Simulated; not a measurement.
# Se4Ce2Rb2, PBE: a self-consistent calculation at fixed positions

Program: an electronic-structure code (development build), plane waves with its own PAW datasets. The cell is strained, with displaced atoms. It was generated, and needn't be a real material.

## Input

Lengths are in Å, energies in eV and positions fractional. Keys for the starting density, mixing and convergence are left out.

```yaml
crystal:
  lattice:
    - [6.224821, 3.648566, 0.047209]
    - [-2.099702, 3.691455, 0.014299]
    - [-2.057746, 1.28438, 7.879605]
  atoms:
    - { symbol: Se, position: [0.106589, 0.667056, 0.692833] }
    - { symbol: Se, position: [0.64362, 0.084148, 0.710127] }
    - { symbol: Se, position: [0.397695, 0.898926, 0.279359] }
    - { symbol: Se, position: [0.885435, 0.366383, 0.292334] }
    - { symbol: Ce, position: [0.248539, 0.265046, 0.48599] }
    - { symbol: Ce, position: [0.735352, 0.70556, 0.503891] }
    - { symbol: Rb, position: [0.001686, 0.957638, 0.009437] }
    - { symbol: Rb, position: [0.506674, 0.51075, 0.022432] }
kpoints:
  mp_grid: { grid: [3, 5, 3], shift: [0.0, 0.5, 0.0] }
magnetization:
  spin_polarized: false
scf:
  occupations: { method: fermi_dirac }
  lower_state_search: "off"
hamiltonian:
  pseudopotentials: { kind: paw }
  xc: pbe
basis:
  ecutwfc: 420
```

## Result

- Free energy: -41574.7280 eV per cell, -5196.8410 eV per atom (its zero depends on the PAW datasets)
- Energy extrapolated to zero smearing: -41574.4283 eV per cell
- Valence electrons: 106
- k-points at the start of the run: 23
- Spin: not polarised

Electrons near each atom are the smooth valence density's integral over a sphere (radii in Å: Se 1.40, Ce 1.40, Rb 1.40). The spheres may overlap, only waves up to 11 Å⁻¹ are summed, and the values aren't ionic charges.

| Atom | Electrons |
|---|---|
| Se 1 | 15.11 |
| Se 2 | 15.15 |
| Se 3 | 15.19 |
| Se 4 | 15.15 |
| Ce 5 | 9.30 |
| Ce 6 | 9.37 |
| Rb 7 | 7.50 |
| Rb 8 | 7.52 |

Long-wave Fourier components of the smooth valence density, as its integral over the cell times exp(-iG·r), in electrons:

| h k l | d, Å | Re | Im |
|---|---|---|---|
| 0 0 1 | 7.880 | -20.6 | -2.84 |
| 1 0 0 | 7.145 | 0.93 | 3.56 |
| 1 0 -1 | 5.701 | 1.15 | -3.69 |
| 1 0 1 | 4.962 | -4.37 | 2.84 |
| 0 1 1 | 4.107 | -4.31 | 4.26 |
| 0 1 0 | 4.093 | 3.78 | 4.41 |
| 0 0 2 | 3.940 | -19.8 | -4.79 |
| 1 0 -2 | 3.672 | 0.70 | -1.91 |
| 1 1 0 | 3.630 | -5.02 | -0.71 |
| 1 -1 -1 | 3.596 | 9.31 | -1.35 |
| 2 0 0 | 3.573 | 3.50 | -1.68 |
| 1 1 1 | 3.526 | -24.2 | 3.49 |
| 1 -1 0 | 3.479 | -25.1 | -0.43 |
| 2 0 -1 | 3.438 | -25.0 | 7.92 |

This state isn't known to be the ground state.
